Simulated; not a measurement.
# Pd2H2, PBE: a self-consistent calculation at fixed positions

Program: an electronic-structure code (development build), plane waves with its own PAW datasets. The cell is a crystal's, with a point defect. It was generated, and needn't be a real material.

## Input

Lengths are in Å, energies in eV and positions fractional. Keys for the starting density, mixing and convergence are left out.

```yaml
crystal:
  lattice:
    - [-1.979953, -0.005806, 1.968088]
    - [1.978212, 0.004732, 1.966347]
    - [0.010538, 3.941241, -0.001075]
  atoms:
    - { symbol: Pd, position: [0.031511, 0.909831, 0.989664] }
    - { symbol: H, position: [0.47595, 0.583328, 0.505066] }
    - { symbol: Pd, position: [0.011556, 0.966549, 0.509021] }
    - { symbol: H, position: [0.454063, 0.510189, 0.967116] }
kpoints:
  mp_grid: { grid: [6, 6, 5], shift: [0.5, 0.5, 0.0] }
magnetization:
  spin_polarized: false
scf:
  occupations: { method: fermi_dirac }
  lower_state_search: "off"
hamiltonian:
  pseudopotentials: { kind: paw }
  xc: pbe
basis:
  ecutwfc: 420
```

## Result

- Free energy: -13968.7189 eV per cell, -3492.1797 eV per atom (its zero depends on the PAW datasets)
- Energy extrapolated to zero smearing: -13968.6969 eV per cell
- Valence electrons: 38
- k-points at the start of the run: 90
- Spin: not polarised

Electrons near each atom are the smooth valence density's integral over a sphere (radii in Å: Pd 1.40, H 0.66). The spheres may overlap, only waves up to 11 Å⁻¹ are summed, and the values aren't ionic charges.

| Atom | Electrons |
|---|---|
| Pd 1 | 19.24 |
| H 2 | 0.70 |
| Pd 3 | 19.23 |
| H 4 | 0.70 |

Long-wave Fourier components of the smooth valence density, as the integral over the cell of the density times exp(-iG·r), in electrons:

| h k l | d, Å | Re | Im |
|---|---|---|---|
| 0 0 1 | 3.941 | -0.03 | 1.84 |
| 1 0 0 | 2.792 | 20.5 | -3.26 |
| 0 1 0 | 2.789 | 18.8 | 8.57 |
| 1 0 -1 | 2.283 | -0.33 | -2.15 |
| 0 1 1 | 2.280 | -1.70 | 3.56 |
| 1 0 1 | 2.274 | 0.05 | -0.20 |
| 0 1 -1 | 2.273 | -0.81 | 1.79 |
| 1 -1 0 | 1.979 | 13.0 | -6.72 |
| 0 0 2 | 1.971 | 15.3 | 0.26 |
| 1 1 0 | 1.967 | 14.7 | 3.55 |
| 1 -1 -1 | 1.772 | -1.74 | -3.30 |
| 1 -1 1 | 1.765 | -1.04 | -1.88 |
| 1 1 -1 | 1.760 | -0.14 | 0.73 |
| 1 1 1 | 1.760 | -0.54 | 2.32 |

This state isn't known to be the ground state.
